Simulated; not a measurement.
# Mo6Zn2, r2SCAN: a self-consistent calculation at fixed positions

Program: an electronic-structure code (development build), plane waves with its own PAW datasets. The cell is a known structure type with other elements put in, then strained and with its atoms displaced. It was generated, and needn't be a real material.

## Input

Lengths are in Å, energies in eV and positions fractional. Keys for the starting density, mixing and convergence are left out.

```yaml
crystal:
  lattice:
    - [4.697049, 0.00329, -0.004416]
    - [0.00329, 4.700442, -0.001019]
    - [-0.004416, -0.001019, 4.704394]
  atoms:
    - { symbol: Mo, position: [0.246772, 0.98944, 0.49885] }
    - { symbol: Mo, position: [0.503865, 0.7468, 0.000594] }
    - { symbol: Mo, position: [0.754374, 0.997367, 0.497331] }
    - { symbol: Mo, position: [0.498128, 0.251431, 0.999397] }
    - { symbol: Mo, position: [0.998222, 0.492274, 0.748382] }
    - { symbol: Mo, position: [0.991853, 0.507223, 0.249965] }
    - { symbol: Zn, position: [0.995915, 0.999343, 0.006683] }
    - { symbol: Zn, position: [0.496589, 0.501512, 0.493496] }
kpoints:
  mp_grid: { grid: [4, 4, 4], shift: [0.0, 0.0, 0.0] }
magnetization:
  spin_polarized: false
scf:
  occupations: { method: tetrahedron }
  lower_state_search: "off"
hamiltonian:
  pseudopotentials: { kind: paw }
  xc: r2scan
basis:
  ecutwfc: 500
```

## Result

- Free energy: -36454.3688 eV per cell, -4556.7961 eV per atom (its zero depends on the PAW datasets)
- Valence electrons: 108
- k-points at the start of the run: 36
- Spin: not polarised

Electrons near each atom are the smooth valence density's integral over a sphere (radii in Å: Mo 1.40, Zn 1.40). The spheres may overlap, only waves up to 11 Å⁻¹ are summed, and the values aren't ionic charges.

| Atom | Electrons |
|---|---|
| Mo 1 | 13.33 |
| Mo 2 | 13.34 |
| Mo 3 | 13.35 |
| Mo 4 | 13.32 |
| Mo 5 | 13.32 |
| Mo 6 | 13.36 |
| Zn 7 | 12.31 |
| Zn 8 | 12.30 |

Long-wave Fourier components of the smooth valence density, as its integral over the cell times exp(-iG·r), in electrons:

| h k l | d, Å | Re | Im |
|---|---|---|---|
| 0 0 1 | 4.704 | -0.11 | -1.11 |
| 0 1 0 | 4.700 | -0.32 | 1.01 |
| 1 0 0 | 4.697 | 0.50 | 0.86 |
| 1 0 -1 | 3.327 | -0.21 | 0.54 |
| 0 1 -1 | 3.326 | -0.31 | -0.55 |
| 1 1 0 | 3.325 | 1.55 | -0.16 |
| 0 1 1 | 3.324 | 1.49 | -0.97 |
| 1 0 1 | 3.321 | 0.68 | 0.53 |
| 1 -1 0 | 3.320 | 1.36 | -0.04 |
| 1 1 -1 | 2.717 | -1.07 | 0.77 |
| 1 -1 -1 | 2.714 | 1.33 | 0.61 |
| 1 1 1 | 2.713 | -0.26 | -0.54 |
| 1 -1 1 | 2.711 | -0.26 | -0.78 |
| 0 0 2 | 2.352 | 25.7 | 0.14 |

This state isn't known to be the ground state.
